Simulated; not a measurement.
# Cs2Fe4S6, a composed functional: a self-consistent calculation at fixed positions

Program: an electronic-structure code (development build), plane waves with its own PAW datasets. The cell is strained, with displaced atoms. It was generated, and needn't be a real material.

## Input

Lengths are in Å, energies in eV and positions fractional. Keys for the starting density, mixing and convergence are left out.

```yaml
crystal:
  lattice:
    - [4.804413, 5.839808, -0.003378]
    - [4.816392, -5.849652, 0.00677]
    - [-0.001953, 0.004803, -5.541478]
  atoms:
    - { symbol: Cs, position: [0.667716, 0.318866, 0.715664] }
    - { symbol: Cs, position: [0.341288, 0.679964, 0.182169] }
    - { symbol: Fe, position: [0.83748, 0.860876, 0.016915] }
    - { symbol: Fe, position: [0.161362, 0.176902, 0.47055] }
    - { symbol: Fe, position: [0.141332, 0.136427, 0.02314] }
    - { symbol: Fe, position: [0.858456, 0.902815, 0.549951] }
    - { symbol: S, position: [0.110688, 0.869657, 0.771147] }
    - { symbol: S, position: [0.891005, 0.076927, 0.278415] }
    - { symbol: S, position: [0.635888, 0.838819, 0.755469] }
    - { symbol: S, position: [0.361372, 0.162245, 0.214892] }
    - { symbol: S, position: [0.860413, 0.645067, 0.252838] }
    - { symbol: S, position: [0.160119, 0.392325, 0.782796] }
kpoints:
  mp_grid: { grid: [3, 3, 3], shift: [0.0, 0.5, 0.0] }
magnetization:
  spin_polarized: false
scf:
  occupations: { method: fermi_dirac, width: 0.1374 }
  lower_state_search: "off"
hamiltonian:
  pseudopotentials: { kind: paw }
  xc: { exchange: r2scan, correlation: pbesol }
basis:
  ecutwfc: 500
```

## Result

- Free energy: -34806.9799 eV per cell, -2900.5817 eV per atom (its zero depends on the PAW datasets)
- Energy extrapolated to zero smearing: -34806.6486 eV per cell
- Valence electrons: 118
- k-points at the start of the run: 14
- Spin: not polarised

Electrons near each atom are the smooth valence density's integral over a sphere (radii in Å: Cs 1.40, Fe 1.40, S 1.32). The spheres may overlap, only waves up to 11 Å⁻¹ are summed, and the values aren't ionic charges.

| Atom | Electrons |
|---|---|
| Cs 1 | 6.69 |
| Cs 2 | 6.70 |
| Fe 3 | 16.25 |
| Fe 4 | 15.79 |
| Fe 5 | 16.15 |
| Fe 6 | 16.40 |
| S 7 | 5.27 |
| S 8 | 5.84 |
| S 9 | 5.66 |
| S 10 | 5.74 |
| S 11 | 5.32 |
| S 12 | 5.27 |

Long-wave Fourier components of the smooth valence density, as its integral over the cell times exp(-iG·r), in electrons:

| h k l | d, Å | Re | Im |
|---|---|---|---|
| 0 1 0 | 7.436 | 38.5 | -2.41 |
| 1 0 0 | 7.421 | 34.6 | -0.27 |
| 1 -1 0 | 5.845 | 56.4 | 7.03 |
| 0 0 1 | 5.542 | 3.84 | -1.35 |
| 1 1 0 | 4.810 | -10.8 | 4.20 |
| 0 1 -1 | 4.447 | 2.20 | 8.51 |
| 1 0 1 | 4.441 | -9.12 | -3.86 |
| 0 1 1 | 4.440 | -1.94 | 5.85 |
| 1 0 -1 | 4.439 | 7.69 | -1.38 |
| 1 -1 1 | 4.025 | -0.18 | -5.56 |
| 1 -1 -1 | 4.018 | 1.64 | 2.26 |
| 0 2 0 | 3.718 | -14.4 | 2.39 |
| 2 0 0 | 3.711 | -22.5 | 0.39 |
| 1 1 -1 | 3.634 | 5.67 | -4.63 |

This state isn't known to be the ground state.
